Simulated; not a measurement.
# Ga2Y2H2Cl8Ru4Na4, revPBE: a self-consistent calculation at fixed positions

Program: an electronic-structure code (development build), plane waves with its own PAW datasets. The cell is a stack of two films. It was generated, and needn't be a real material.

## Input

Lengths are in Å, energies in eV and positions fractional. Keys for the starting density, mixing and convergence are left out.

```yaml
crystal:
  lattice:
    - [7.266198, -0.153226, -0.043011]
    - [0.096444, -3.600745, -0.089545]
    - [-0.094496, 0.385176, 14.870411]
  atoms:
    - { symbol: Ga, position: [0.464266, 0.898366, 0.060242] }
    - { symbol: Ga, position: [0.28058, 0.332704, 0.183748] }
    - { symbol: "Y", position: [0.021176, 0.826587, 0.067851] }
    - { symbol: "Y", position: [0.707033, 0.414102, 0.168638] }
    - { symbol: H, position: [0.693236, 0.873257, 0.049453] }
    - { symbol: H, position: [0.002255, 0.404841, 0.178329] }
    - { symbol: Cl, position: [0.767022, 0.061148, 0.309341] }
    - { symbol: Cl, position: [0.637943, 0.603416, 0.460537] }
    - { symbol: Cl, position: [0.55842, 0.143149, 0.652046] }
    - { symbol: Cl, position: [0.389715, 0.687204, 0.852613] }
    - { symbol: Cl, position: [0.367121, 0.481174, 0.314214] }
    - { symbol: Cl, position: [0.241933, 0.97161, 0.486612] }
    - { symbol: Cl, position: [0.111839, 0.658615, 0.673654] }
    - { symbol: Cl, position: [0.957768, 0.147738, 0.847445] }
    - { symbol: Ru, position: [0.494556, 0.014886, 0.402342] }
    - { symbol: Ru, position: [0.376829, 0.543712, 0.570305] }
    - { symbol: Ru, position: [0.256501, 0.169643, 0.751234] }
    - { symbol: Ru, position: [0.106025, 0.628615, 0.925166] }
    - { symbol: Na, position: [0.978852, 0.526896, 0.403842] }
    - { symbol: Na, position: [0.857091, 8.0e-05, 0.578137] }
    - { symbol: Na, position: [0.719638, 0.643561, 0.752814] }
    - { symbol: Na, position: [0.615296, 0.237847, 0.936479] }
kpoints:
  mp_grid: { grid: [3, 5, 2], shift: [0.0, 0.5, 0.5] }
magnetization:
  spin_polarized: false
scf:
  occupations: { method: fermi_dirac }
  lower_state_search: "off"
hamiltonian:
  pseudopotentials: { kind: paw }
  xc: revpbe
basis:
  ecutwfc: 420
```

## Result

- Free energy: -53457.9502 eV per cell, -2429.9068 eV per atom (its zero depends on the PAW datasets)
- Energy extrapolated to zero smearing: -53457.6864 eV per cell
- Valence electrons: 206
- k-points at the start of the run: 15
- Spin: not polarised

Electrons near each atom are the smooth valence density's integral over a sphere (radii in Å: Ga 1.40, Y 1.40, H 0.66, Cl 1.28, Ru 1.40, Na 1.40). The spheres may overlap, only waves up to 11 Å⁻¹ are summed, and the values aren't ionic charges.

| Atom | Electrons |
|---|---|
| Ga 1 | 12.11 |
| Ga 2 | 12.25 |
| Y 3 | 9.33 |
| Y 4 | 9.02 |
| H 5 | 0.67 |
| H 6 | 0.66 |
| Cl 7 | 6.37 |
| Cl 8 | 6.77 |
| Cl 9 | 6.43 |
| Cl 10 | 6.38 |
| Cl 11 | 6.52 |
| Cl 12 | 6.56 |
| Cl 13 | 6.41 |
| Cl 14 | 6.39 |
| Ru 15 | 15.85 |
| Ru 16 | 15.29 |
| Ru 17 | 15.09 |
| Ru 18 | 15.37 |
| Na 19 | 8.30 |
| Na 20 | 8.38 |
| Na 21 | 8.33 |
| Na 22 | 8.42 |

Long-wave Fourier components of the smooth valence density, as its integral over the cell times exp(-iG·r), in electrons:

| h k l | d, Å | Re | Im |
|---|---|---|---|
| 0 0 1 | 14.856 | -3.90 | 8.38 |
| 0 0 2 | 7.428 | 8.85 | 1.36 |
| 1 0 0 | 7.259 | -22.2 | -22.9 |
| 1 0 -1 | 6.549 | 5.07 | -13.6 |
| 1 0 1 | 6.496 | 27.1 | 7.86 |
| 1 0 -2 | 5.219 | 0.28 | -2.62 |
| 1 0 2 | 5.165 | -8.10 | 7.49 |
| 0 0 3 | 4.952 | -5.15 | -11.6 |
| 1 0 -3 | 4.111 | -3.83 | -1.09 |
| 1 0 3 | 4.071 | 0.03 | 15.9 |
| 0 0 4 | 3.714 | -13.7 | 8.86 |
| 2 0 0 | 3.630 | 1.98 | 3.44 |
| 0 1 0 | 3.594 | -3.37 | 1.83 |
| 0 1 -1 | 3.534 | 4.97 | 0.87 |

This state isn't known to be the ground state.
